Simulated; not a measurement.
# Ir2O4, PBE with spin-orbit coupling: a self-consistent calculation at fixed positions

Program: an electronic-structure code (development build), plane waves with its own PAW datasets. The cell is a known structure type with other elements put in, then strained and with its atoms displaced. It was generated, and needn't be a real material.

## Input

Lengths are in Å, energies in eV and positions fractional. Keys for the starting density, mixing and convergence are left out.

```yaml
crystal:
  lattice:
    - [4.576684, 0.072777, -0.004965]
    - [0.072777, 4.390843, -0.042666]
    - [-0.003423, -0.029413, 3.109906]
  atoms:
    - { symbol: Ir, position: [0.983773, 0.01699, 0.972715], spin: 1, spin_axis: [-0.0011, -0.00946, 0.99995] }
    - { symbol: Ir, position: [0.527827, 0.488841, 0.441373], spin: 1, spin_axis: [-0.0011, -0.00946, 0.99995] }
    - { symbol: O, position: [0.263425, 0.350174, 0.976185] }
    - { symbol: O, position: [0.231502, 0.808076, 0.551644] }
    - { symbol: O, position: [0.685882, 0.696329, 0.042938] }
    - { symbol: O, position: [0.804533, 0.235461, 0.489007] }
kpoints:
  mp_grid: { grid: [4, 4, 6], shift: [0.5, 0.5, 0.0] }
magnetization:
  noncollinear: true
  spin_orbit: true
scf:
  occupations: { method: fermi_dirac, width: 0.0348 }
hamiltonian:
  pseudopotentials: { kind: paw_fr }
  xc: pbe
basis:
  ecutwfc: 420
```

## Result

- Free energy: -26195.1948 eV per cell, -4365.8658 eV per atom (its zero depends on the PAW datasets)
- Energy extrapolated to zero smearing: -26195.1894 eV per cell
- Valence electrons: 58
- k-points at the start of the run: 96
- Spin: spinor wavefunctions, with every site's spin moment under 0.01 μB

Electrons near each atom are the smooth valence density's integral over a sphere (radii in Å: Ir 1.40, O 0.95). The spheres may overlap, only waves up to 11 Å⁻¹ are summed, and the values aren't ionic charges.

| Atom | Electrons |
|---|---|
| Ir 1 | 16.46 |
| Ir 2 | 17.56 |
| O 3 | 5.73 |
| O 4 | 5.74 |
| O 5 | 5.92 |
| O 6 | 6.06 |

Long-wave Fourier components of the smooth valence density, as its integral over the cell times exp(-iG·r), in electrons:

| h k l | d, Å | Re | Im |
|---|---|---|---|
| 1 0 0 | 4.575 | 0.05 | 2.82 |
| 0 1 0 | 4.388 | -2.43 | -1.83 |
| 1 1 0 | 3.220 | 22.7 | -3.47 |
| 1 -1 0 | 3.117 | 19.9 | 2.06 |
| 0 0 1 | 3.110 | 0.68 | -1.31 |
| 1 0 -1 | 2.574 | 8.80 | -5.62 |
| 1 0 1 | 2.570 | 15.6 | 3.87 |
| 0 1 -1 | 2.560 | 10.6 | -4.27 |
| 0 1 1 | 2.515 | 10.2 | 5.16 |
| 2 0 0 | 2.287 | 1.67 | -1.56 |
| 1 1 -1 | 2.254 | -10.2 | 2.49 |
| 1 1 1 | 2.220 | -11.9 | 2.14 |
| 1 -1 1 | 2.215 | 12.0 | 2.52 |
| 0 2 0 | 2.194 | 3.78 | 2.21 |

This state isn't known to be the ground state.
